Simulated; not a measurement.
# AuCu3, PBE: a self-consistent calculation at fixed positions

Program: an electronic-structure code (development build), plane waves with its own PAW datasets. The cell is a known structure type with other elements put in, at an estimated volume. It was generated, and needn't be a real material.

## Input

Lengths are in Å, energies in eV and positions fractional. Keys for the starting density, mixing and convergence are left out.

```yaml
crystal:
  lattice:
    - [3.825888, 0.0, 0.0]
    - [0.0, 3.825888, 0.0]
    - [0.0, 0.0, 3.825888]
  atoms:
    - { symbol: Au, position: [0.0, 0.0, 0.0] }
    - { symbol: Cu, position: [0.0, 0.5, 0.5] }
    - { symbol: Cu, position: [0.5, 0.0, 0.5] }
    - { symbol: Cu, position: [0.5, 0.5, 0.0] }
kpoints:
  mp_grid: { grid: [5, 5, 5], shift: [0.0, 0.0, 0.0] }
magnetization:
  spin_polarized: false
scf:
  occupations: { method: fermi_dirac }
  lower_state_search: "off"
hamiltonian:
  pseudopotentials: { kind: paw }
  xc: pbe
basis:
  ecutwfc: 420
```

## Result

- Free energy: -33024.9178 eV per cell, -8256.2295 eV per atom (its zero depends on the PAW datasets)
- Energy extrapolated to zero smearing: -33024.8782 eV per cell
- Valence electrons: 76
- k-points at the start of the run: 10
- Spin: not polarised

Electrons near each atom are the smooth valence density's integral over a sphere (radii in Å: Au 1.40, Cu 1.40). The spheres may overlap, only waves up to 11 Å⁻¹ are summed, and the values aren't ionic charges.

| Atom | Electrons |
|---|---|
| Au 1 | 18.09 |
| Cu 2 | 18.61 |
| Cu 3 | 18.61 |
| Cu 4 | 18.61 |

Long-wave Fourier components of the smooth valence density, as its integral over the cell times exp(-iG·r), in electrons:

| h k l | d, Å | Re | Im |
|---|---|---|---|
| 0 0 1 | 3.826 | -2.03 | 0.00 |
| 0 1 0 | 3.826 | -2.03 | 0.00 |
| 1 0 0 | 3.826 | -2.03 | 0.00 |
| 0 1 1 | 2.705 | -3.27 | 0.00 |
| 0 1 -1 | 2.705 | -3.27 | 0.00 |
| 1 0 1 | 2.705 | -3.27 | 0.00 |
| 1 0 -1 | 2.705 | -3.27 | 0.00 |
| 1 1 0 | 2.705 | -3.27 | 0.00 |
| 1 -1 0 | 2.705 | -3.27 | 0.00 |
| 1 1 1 | 2.209 | 44.9 | 0.00 |
| 1 1 -1 | 2.209 | 44.9 | 0.00 |
| 1 -1 1 | 2.209 | 44.9 | 0.00 |
| 1 -1 -1 | 2.209 | 44.9 | 0.00 |
| 0 0 2 | 1.913 | 39.4 | 0.00 |

This state isn't known to be the ground state.
